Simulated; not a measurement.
# Yb2Co2Ge4, r2SCAN: a self-consistent calculation at fixed positions

Program: an electronic-structure code (development build), plane waves with its own PAW datasets. The cell is disordered. It was generated, and needn't be a real material.

## Input

Lengths are in Å, energies in eV and positions fractional. Keys for the starting density, mixing and convergence are left out.

```yaml
crystal:
  lattice:
    - [5.117336, -0.38185, 0.117885]
    - [-0.519128, 4.936321, 0.190646]
    - [0.238015, 0.080664, 5.584028]
  atoms:
    - { symbol: Yb, position: [0.620146, 0.880199, 0.163802] }
    - { symbol: Yb, position: [0.257747, 0.305335, 0.317275] }
    - { symbol: Co, position: [0.936949, 0.668578, 0.819075] }
    - { symbol: Co, position: [0.749819, 0.342306, 0.505503] }
    - { symbol: Ge, position: [0.047249, 0.762794, 0.397233] }
    - { symbol: Ge, position: [0.449034, 0.25356, 0.854359] }
    - { symbol: Ge, position: [0.401344, 0.83345, 0.664744] }
    - { symbol: Ge, position: [0.985901, 0.180722, 0.82219] }
kpoints:
  mp_grid: { grid: [4, 4, 3], shift: [0.0, 0.5, 0.0] }
magnetization:
  spin_polarized: false
scf:
  occupations: { method: fermi_dirac }
  lower_state_search: standard
hamiltonian:
  pseudopotentials: { kind: paw }
  xc: r2scan
basis:
  ecutwfc: 500
```

## Result

- Free energy: -55084.7153 eV per cell, -6885.5894 eV per atom (its zero depends on the PAW datasets)
- Energy extrapolated to zero smearing: -55084.5716 eV per cell
- Valence electrons: 138
- k-points at the start of the run: 24
- Spin: not polarised

Electrons near each atom are the smooth valence density's integral over a sphere (radii in Å: Yb 1.40, Co 1.39, Ge 1.40). The spheres may overlap, only waves up to 11 Å⁻¹ are summed, and the values aren't ionic charges.

| Atom | Electrons |
|---|---|
| Yb 1 | 22.25 |
| Yb 2 | 22.28 |
| Co 3 | 16.67 |
| Co 4 | 16.78 |
| Ge 5 | 13.34 |
| Ge 6 | 13.33 |
| Ge 7 | 13.13 |
| Ge 8 | 13.24 |

Long-wave Fourier components of the smooth valence density, as its integral over the cell times exp(-iG·r), in electrons:

| h k l | d, Å | Re | Im |
|---|---|---|---|
| 0 0 1 | 5.568 | -10.0 | 1.37 |
| 1 0 0 | 5.038 | 0.41 | 1.42 |
| 0 1 0 | 4.880 | 4.02 | -5.26 |
| 1 0 1 | 3.881 | -12.7 | 18.4 |
| 1 -1 0 | 3.873 | -1.68 | -3.85 |
| 0 1 1 | 3.785 | 13.0 | 1.75 |
| 1 0 -1 | 3.605 | -0.49 | -5.20 |
| 0 1 -1 | 3.564 | 12.3 | 10.1 |
| 1 1 0 | 3.225 | -25.5 | 7.84 |
| 1 -1 1 | 3.192 | 33.5 | -3.97 |
| 1 -1 -1 | 3.166 | -7.62 | 28.8 |
| 1 1 1 | 2.903 | -6.99 | 26.8 |
| 0 0 2 | 2.784 | -23.4 | 23.4 |
| 1 1 -1 | 2.691 | -30.7 | -11.6 |

This state isn't known to be the ground state.
